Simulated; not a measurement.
# Sr2Pd2Bi2, PBE with spin-orbit coupling: a self-consistent calculation at fixed positions

Program: an electronic-structure code (development build), plane waves with its own PAW datasets. The cell is a known structure type with other elements put in, at an estimated volume. It was generated, and needn't be a real material.

## Input

Lengths are in Å, energies in eV and positions fractional. Keys for the starting density, mixing and convergence are left out.

```yaml
crystal:
  lattice:
    - [2.338098, 4.049702, 0.0]
    - [-2.338098, 4.049702, 0.0]
    - [0.0, 0.0, 8.462012]
  atoms:
    - { symbol: Sr, position: [0.3333, 0.3334, 0.25] }
    - { symbol: Sr, position: [0.6666, 0.6667, 0.75] }
    - { symbol: Pd, position: [0.0, 0.0, 0.0] }
    - { symbol: Pd, position: [0.0, 0.0, 0.5] }
    - { symbol: Bi, position: [0.3333, 0.3334, 0.75] }
    - { symbol: Bi, position: [0.6666, 0.6667, 0.25] }
kpoints:
  mp_grid: { grid: [5, 5, 2], shift: [0.0, 0.0, 0.0] }
magnetization:
  noncollinear: true
  spin_orbit: true
scf:
  occupations: { method: fermi_dirac, width: 0.0953 }
hamiltonian:
  pseudopotentials: { kind: paw_fr }
  xc: pbe
basis:
  ecutwfc: 420
```

## Result

- Free energy: -45912.9758 eV per cell, -7652.1626 eV per atom (its zero depends on the PAW datasets)
- Energy extrapolated to zero smearing: -45912.9043 eV per cell
- Valence electrons: 86
- k-points at the start of the run: 18
- Spin: spinor wavefunctions, with every site's spin moment under 0.01 μB

Electrons near each atom are the smooth valence density's integral over a sphere (radii in Å: Sr 1.40, Pd 1.40, Bi 1.40). The spheres may overlap, only waves up to 11 Å⁻¹ are summed, and the values aren't ionic charges.

| Atom | Electrons |
|---|---|
| Sr 1 | 8.37 |
| Sr 2 | 8.37 |
| Pd 3 | 17.04 |
| Pd 4 | 17.04 |
| Bi 5 | 13.14 |
| Bi 6 | 13.14 |

Long-wave Fourier components of the smooth valence density, as its integral over the cell times exp(-iG·r), in electrons:

| h k l | d, Å | Re | Im |
|---|---|---|---|
| 0 0 2 | 4.231 | -5.51 | 0.00 |
| 0 1 0 | 4.050 | 11.7 | 0.01 |
| 1 0 0 | 4.050 | 11.7 | -0.01 |
| 1 1 0 | 4.050 | 11.7 | 0.00 |
| 0 1 1 | 3.653 | 6.72 | 0.00 |
| 0 1 -1 | 3.653 | -6.72 | 0.00 |
| 1 0 1 | 3.653 | 6.72 | 0.00 |
| 1 0 -1 | 3.653 | -6.72 | 0.00 |
| 1 1 1 | 3.653 | -6.72 | 0.00 |
| 1 1 -1 | 3.653 | 6.72 | 0.00 |
| 0 1 2 | 2.926 | 35.1 | 0.00 |
| 0 1 -2 | 2.926 | 35.1 | 0.00 |
| 1 0 2 | 2.926 | 35.1 | 0.00 |
| 1 0 -2 | 2.926 | 35.1 | 0.00 |

This state isn't known to be the ground state.
